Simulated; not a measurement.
# Cl5HfTe4, a composed functional: a self-consistent calculation at fixed positions

Program: an electronic-structure code (development build), plane waves with its own PAW datasets. The cell is a crystal's, with a point defect. It was generated, and needn't be a real material.

## Input

Lengths are in Å, energies in eV and positions fractional. Keys for the starting density, mixing and convergence are left out.

```yaml
crystal:
  lattice:
    - [6.847008, -0.063817, 0.090927]
    - [0.568902, 6.682685, 0.005768]
    - [2.04531, 1.95607, 7.330804]
  atoms:
    - { symbol: Cl, position: [0.12417, 0.642244, 0.108505] }
    - { symbol: Cl, position: [0.891671, 0.331611, 0.898951] }
    - { symbol: Hf, position: [0.017095, 0.983713, 0.998229] }
    - { symbol: Cl, position: [0.214393, 0.032552, 0.68729] }
    - { symbol: Cl, position: [0.272122, 0.121392, 0.087923] }
    - { symbol: Cl, position: [0.735655, 0.872677, 0.912202] }
    - { symbol: Te, position: [0.520744, 0.426644, 0.290936] }
    - { symbol: Te, position: [0.502281, 0.580241, 0.724268] }
    - { symbol: Te, position: [0.287045, 0.67262, 0.452109] }
    - { symbol: Te, position: [0.720713, 0.311981, 0.538179] }
kpoints:
  mp_grid: { grid: [3, 3, 3], shift: [0.5, 0.5, 0.5] }
magnetization:
  spin_polarized: false
scf:
  occupations: { method: gaussian, width: 0.0135 }
  lower_state_search: "off"
hamiltonian:
  pseudopotentials: { kind: paw }
  xc: { exchange: pbe, correlation: vwn5 }
total_charge: -1
basis:
  ecutwfc: 420
```

## Result

- Free energy: -49457.5842 eV per cell, -4945.7584 eV per atom (its zero depends on the PAW datasets)
- Energy extrapolated to zero smearing: -49457.5836 eV per cell
- Valence electrons: 126
- k-points at the start of the run: 14
- Spin: not polarised

Electrons near each atom are the smooth valence density's integral over a sphere (radii in Å: Cl 1.28, Hf 1.40, Te 1.40). The spheres may overlap, only waves up to 11 Å⁻¹ are summed, and the values aren't ionic charges.

| Atom | Electrons |
|---|---|
| Cl 1 | 6.32 |
| Cl 2 | 6.30 |
| Hf 3 | 24.07 |
| Cl 4 | 6.28 |
| Cl 5 | 6.30 |
| Cl 6 | 6.29 |
| Te 7 | 14.30 |
| Te 8 | 14.10 |
| Te 9 | 14.19 |
| Te 10 | 14.21 |

Long-wave Fourier components of the smooth valence density, as its integral over the cell times exp(-iG·r), in electrons:

| h k l | d, Å | Re | Im |
|---|---|---|---|
| 0 0 1 | 7.303 | 8.32 | 5.39 |
| 1 0 0 | 6.593 | -1.57 | -6.75 |
| 0 1 0 | 6.456 | -5.71 | 0.66 |
| 1 0 1 | 5.685 | 27.4 | 0.49 |
| 0 1 1 | 5.619 | 35.0 | 10.3 |
| 1 1 1 | 4.781 | 6.39 | 0.50 |
| 1 1 0 | 4.619 | 60.7 | -6.98 |
| 1 -1 0 | 4.607 | 20.8 | -7.89 |
| 1 0 -1 | 4.362 | 45.0 | -2.83 |
| 0 1 -1 | 4.311 | 37.4 | -2.85 |
| 1 -1 -1 | 3.904 | 39.3 | -5.89 |
| 1 -1 1 | 3.889 | 20.8 | 1.48 |
| 0 0 2 | 3.652 | 21.5 | 0.26 |
| 1 0 2 | 3.619 | 29.5 | -1.44 |

This state isn't known to be the ground state.
